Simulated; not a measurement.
# NaBe3, a composed functional: a self-consistent calculation at fixed positions

Program: an electronic-structure code (development build), plane waves with its own PAW datasets. The cell is a crystal's, with a point defect. It was generated, and needn't be a real material.

## Input

Lengths are in Å, energies in eV and positions fractional. Keys for the starting density, mixing and convergence are left out.

```yaml
crystal:
  lattice:
    - [4.028705, 2.358251, -0.045482]
    - [-1.349612, 2.369874, -0.001446]
    - [-0.034314, -0.022413, 4.118709]
  atoms:
    - { symbol: Na, position: [0.16637, 0.510937, 0.255208] }
    - { symbol: Be, position: [0.663978, 0.983898, 0.269773] }
    - { symbol: Be, position: [0.353274, 0.999362, 0.75761] }
    - { symbol: Be, position: [0.829066, 0.473211, 0.746339] }
kpoints:
  mp_grid: { grid: [4, 7, 5], shift: [0.5, 0.5, 0.0] }
magnetization:
  spin_polarized: false
scf:
  occupations: { method: gaussian, width: 0.0174 }
  lower_state_search: "off"
hamiltonian:
  pseudopotentials: { kind: paw }
  xc: { exchange: { rpbe: 0.7, b88: 0.3 }, correlation: pbesol }
basis:
  ecutwfc: 420
```

## Result

- Free energy: -1769.1558 eV per cell, -442.2890 eV per atom (its zero depends on the PAW datasets)
- Energy extrapolated to zero smearing: -1769.1558 eV per cell
- Valence electrons: 15
- k-points at the start of the run: 70
- Spin: not polarised

Electrons near each atom are the smooth valence density's integral over a sphere (radii in Å: Na 1.40, Be 1.31). The spheres may overlap, only waves up to 11 Å⁻¹ are summed, and the values aren't ionic charges.

| Atom | Electrons |
|---|---|
| Na 1 | 8.67 |
| Be 2 | 1.60 |
| Be 3 | 1.56 |
| Be 4 | 1.52 |

Long-wave Fourier components of the smooth valence density, as its integral over the cell times exp(-iG·r), in electrons:

| h k l | d, Å | Re | Im |
|---|---|---|---|
| 1 0 0 | 4.667 | 3.07 | -5.54 |
| 0 0 1 | 4.118 | -0.36 | -6.43 |
| 1 0 -1 | 3.119 | 5.27 | 3.21 |
| 1 0 1 | 3.058 | -5.45 | -3.04 |
| 0 1 0 | 2.727 | -6.00 | 0.40 |
| 1 1 0 | 2.367 | -2.90 | 5.20 |
| 1 -1 0 | 2.342 | -3.58 | 4.82 |
| 2 0 0 | 2.334 | -3.10 | -5.00 |
| 0 1 -1 | 2.275 | -0.24 | -5.71 |
| 0 1 1 | 2.273 | 0.61 | 5.69 |
| 1 1 -1 | 2.062 | -4.83 | -2.57 |
| 0 0 2 | 2.059 | -5.41 | 0.35 |
| 2 0 -1 | 2.048 | 4.83 | -2.54 |
| 1 -1 -1 | 2.044 | -4.39 | -3.19 |

This state isn't known to be the ground state.
